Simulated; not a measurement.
# CrS2Li, a composed functional: a self-consistent calculation at fixed positions

Program: an electronic-structure code (development build), plane waves with its own PAW datasets. The cell matches entry 4344371 of the Crystallography Open Database, at 1.041 times its volume per atom.

## Input

Lengths are in Å, energies in eV and positions fractional. Keys for the starting density, mixing and convergence are left out.

```yaml
crystal:
  lattice:
    - [3.50253995, 0.0, 0.0]
    - [-1.75126998, 3.03328473, 0.0]
    - [0.0, 0.0, 6.10106785]
  atoms:
    - { symbol: Cr, position: [0.0, 0.0, 0.0] }
    - { symbol: S, position: [0.3333, 0.6667, 0.2247] }
    - { symbol: S, position: [0.6667, 0.3333, 0.7753] }
    - { symbol: Li, position: [0.0, 0.0, 0.5] }
kpoints:
  mp_grid: { grid: [6, 6, 3], shift: [0.0, 0.0, 0.0] }
magnetization:
  spin_polarized: false
scf:
  occupations: { method: cold, width: 0.0592 }
  lower_state_search: "off"
hamiltonian:
  pseudopotentials: { kind: paw }
  xc: { exchange: rpw86, correlation: pbe }
basis:
  ecutwfc: 420
```

## Result

- Free energy: -5442.5513 eV per cell, -1360.6378 eV per atom (its zero depends on the PAW datasets)
- Energy extrapolated to zero smearing: -5442.5494 eV per cell
- Valence electrons: 29
- k-points at the start of the run: 34
- Spin: not polarised

Electrons near each atom are the smooth valence density's integral over a sphere (radii in Å: Cr 1.40, S 1.32, Li 1.40). The spheres may overlap, only waves up to 11 Å⁻¹ are summed, and the values aren't ionic charges.

| Atom | Electrons |
|---|---|
| Cr 1 | 13.34 |
| S 2 | 5.41 |
| S 3 | 5.41 |
| Li 4 | 2.69 |

Long-wave Fourier components of the smooth valence density, as its integral over the cell times exp(-iG·r), in electrons:

| h k l | d, Å | Re | Im |
|---|---|---|---|
| 0 0 1 | 6.101 | 11.5 | 0.00 |
| 0 0 2 | 3.050 | 6.04 | 0.00 |
| 1 -1 0 | 3.033 | 8.57 | 0.00 |
| 0 1 0 | 3.033 | 8.57 | 0.00 |
| 1 0 0 | 3.033 | 8.57 | 0.00 |
| 1 -1 1 | 2.716 | 10.4 | 0.00 |
| 1 -1 -1 | 2.716 | 2.88 | 0.00 |
| 0 1 1 | 2.716 | 10.4 | 0.00 |
| 0 1 -1 | 2.716 | 2.88 | 0.00 |
| 1 0 1 | 2.716 | 2.88 | 0.00 |
| 1 0 -1 | 2.716 | 10.4 | 0.00 |
| 1 -1 2 | 2.151 | 10.2 | 0.00 |
| 1 -1 -2 | 2.151 | 9.07 | 0.00 |
| 0 1 2 | 2.151 | 10.2 | 0.00 |

This state isn't known to be the ground state.
